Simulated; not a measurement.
# Tl4Al2F10Pd, a composed functional: a self-consistent calculation at fixed positions

Program: an electronic-structure code (development build), plane waves with its own PAW datasets. The cell is a crystal's, with a point defect. It was generated, and needn't be a real material.

## Input

Lengths are in Å, energies in eV and positions fractional. Keys for the starting density, mixing and convergence are left out.

```yaml
crystal:
  lattice:
    - [5.079162, 4.221347, -0.000669]
    - [4.97999, -4.10027, -0.023367]
    - [0.017824, -0.02055, -7.508571]
  atoms:
    - { symbol: Tl, position: [0.515361, 0.091736, 0.008256] }
    - { symbol: Tl, position: [0.486654, 0.92069, 0.498681] }
    - { symbol: Tl, position: [0.099467, 0.485795, 0.994004] }
    - { symbol: Tl, position: [0.879052, 0.530629, 0.503585] }
    - { symbol: Al, position: [0.995651, 0.98, 0.7486] }
    - { symbol: Al, position: [0.012278, 0.025227, 0.253828] }
    - { symbol: F, position: [0.217024, 0.761939, 0.757973] }
    - { symbol: F, position: [0.777113, 0.241425, 0.257678] }
    - { symbol: F, position: [0.778677, 0.223385, 0.770405] }
    - { symbol: F, position: [0.266715, 0.758275, 0.237638] }
    - { symbol: F, position: [0.020006, 0.021838, 0.984968] }
    - { symbol: F, position: [0.949352, 0.981814, 0.478001] }
    - { symbol: F, position: [0.179725, 0.181826, 0.702137] }
    - { symbol: F, position: [0.841961, 0.802756, 0.214607] }
    - { symbol: F, position: [0.182483, 0.1989, 0.295287] }
    - { symbol: F, position: [0.81011, 0.780157, 0.800214] }
    - { symbol: Pd, position: [0.396339, 0.423244, 0.698137] }
kpoints:
  mp_grid: { grid: [3, 3, 3], shift: [0.0, 0.5, 0.5] }
magnetization:
  spin_polarized: false
scf:
  occupations: { method: gaussian, width: 0.0315 }
  lower_state_search: "off"
hamiltonian:
  pseudopotentials: { kind: paw }
  xc: { exchange: rpw86, correlation: pbe }
total_charge: -1
basis:
  ecutwfc: 420
```

## Result

- Free energy: -62379.6737 eV per cell, -3669.3926 eV per atom (its zero depends on the PAW datasets)
- Energy extrapolated to zero smearing: -62379.6725 eV per cell
- Valence electrons: 147
- k-points at the start of the run: 14
- Spin: not polarised

Electrons near each atom are the smooth valence density's integral over a sphere (radii in Å: Tl 1.40, Al 1.40, F 0.96, Pd 1.40). The spheres may overlap, only waves up to 11 Å⁻¹ are summed, and the values aren't ionic charges.

| Atom | Electrons |
|---|---|
| Tl 1 | 11.13 |
| Tl 2 | 11.14 |
| Tl 3 | 11.16 |
| Tl 4 | 11.14 |
| Al 5 | 3.31 |
| Al 6 | 3.55 |
| F 7 | 6.74 |
| F 8 | 6.71 |
| F 9 | 6.70 |
| F 10 | 6.65 |
| F 11 | 6.78 |
| F 12 | 6.78 |
| F 13 | 6.71 |
| F 14 | 6.69 |
| F 15 | 6.74 |
| F 16 | 6.69 |
| Pd 17 | 17.07 |

Long-wave Fourier components of the smooth valence density, as its integral over the cell times exp(-iG·r), in electrons:

| h k l | d, Å | Re | Im |
|---|---|---|---|
| 0 0 1 | 7.508 | -4.34 | 15.2 |
| 1 0 0 | 6.487 | 13.5 | -7.75 |
| 0 1 0 | 6.336 | 10.2 | -6.80 |
| 1 1 0 | 5.029 | -4.51 | 13.5 |
| 1 0 -1 | 4.912 | -3.36 | 5.16 |
| 1 0 1 | 4.906 | 13.6 | -14.2 |
| 0 1 1 | 4.860 | 9.30 | -18.5 |
| 0 1 -1 | 4.825 | -2.45 | 8.46 |
| 1 1 1 | 4.188 | -12.2 | 21.2 |
| 1 1 -1 | 4.169 | 12.3 | 11.6 |
| 1 -1 0 | 4.160 | 0.47 | 1.93 |
| 0 0 2 | 3.754 | -11.4 | -3.25 |
| 1 -1 -1 | 3.647 | -6.21 | -10.4 |
| 1 -1 1 | 3.630 | -7.30 | 15.1 |

This state isn't known to be the ground state.
